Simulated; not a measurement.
# IrCe2In8, PBE: a self-consistent calculation at fixed positions

Program: an electronic-structure code (development build), plane waves with its own PAW datasets. The cell is strained, with displaced atoms. It was generated, and needn't be a real material.

## Input

Lengths are in Å, energies in eV and positions fractional. Keys for the starting density, mixing and convergence are left out.

```yaml
crystal:
  lattice:
    - [4.651312, -0.016511, -0.01231]
    - [-0.016511, 4.807835, -0.00395]
    - [-0.032138, -0.010313, 12.447578]
  atoms:
    - { symbol: Ir, position: [0.981458, 0.000284, 0.497013] }
    - { symbol: Ce, position: [0.979899, 0.995692, 0.815629] }
    - { symbol: Ce, position: [0.975944, 0.011081, 0.207476] }
    - { symbol: In, position: [0.52565, 0.980442, 0.990167] }
    - { symbol: In, position: [0.994736, 0.523174, 0.016618] }
    - { symbol: In, position: [0.015641, 0.505693, 0.61421] }
    - { symbol: In, position: [0.540496, 0.009166, 0.609252] }
    - { symbol: In, position: [0.965375, 0.520733, 0.371502] }
    - { symbol: In, position: [0.507516, 0.983291, 0.391982] }
    - { symbol: In, position: [0.486971, 0.490881, 0.789785] }
    - { symbol: In, position: [0.513409, 0.52302, 0.190932] }
kpoints:
  mp_grid: { grid: [4, 4, 2], shift: [0.0, 0.0, 0.0] }
magnetization:
  spin_polarized: false
scf:
  occupations: { method: fermi_dirac }
  lower_state_search: "off"
hamiltonian:
  pseudopotentials: { kind: paw }
  xc: pbe
basis:
  ecutwfc: 420
```

## Result

- Free energy: -69872.4959 eV per cell, -6352.0451 eV per atom (its zero depends on the PAW datasets)
- Energy extrapolated to zero smearing: -69872.2428 eV per cell
- Valence electrons: 145
- k-points at the start of the run: 20
- Spin: not polarised

Electrons near each atom are the smooth valence density's integral over a sphere (radii in Å: Ir 1.40, Ce 1.40, In 1.40). The spheres may overlap, only waves up to 11 Å⁻¹ are summed, and the values aren't ionic charges.

| Atom | Electrons |
|---|---|
| Ir 1 | 16.07 |
| Ce 2 | 9.33 |
| Ce 3 | 9.36 |
| In 4 | 11.45 |
| In 5 | 11.43 |
| In 6 | 11.48 |
| In 7 | 11.63 |
| In 8 | 11.54 |
| In 9 | 11.65 |
| In 10 | 11.45 |
| In 11 | 11.48 |

Long-wave Fourier components of the smooth valence density, as its integral over the cell times exp(-iG·r), in electrons:

| h k l | d, Å | Re | Im |
|---|---|---|---|
| 0 0 1 | 12.447 | -13.9 | -1.66 |
| 0 0 2 | 6.224 | 10.1 | -0.40 |
| 0 1 0 | 4.808 | 9.43 | 5.43 |
| 1 0 0 | 4.651 | 8.94 | 9.92 |
| 0 1 -1 | 4.487 | -18.4 | 0.23 |
| 0 1 1 | 4.482 | -12.4 | 2.70 |
| 1 0 -1 | 4.364 | -15.8 | 1.08 |
| 1 0 1 | 4.349 | -10.5 | -4.79 |
| 0 0 3 | 4.149 | 0.08 | -0.44 |
| 0 1 -2 | 3.808 | 21.3 | -4.34 |
| 0 1 2 | 3.802 | 18.6 | 8.71 |
| 1 0 -2 | 3.735 | 14.5 | 1.86 |
| 1 0 2 | 3.716 | 13.7 | 2.48 |
| 1 -1 0 | 3.355 | -10.4 | 5.16 |

This state isn't known to be the ground state.
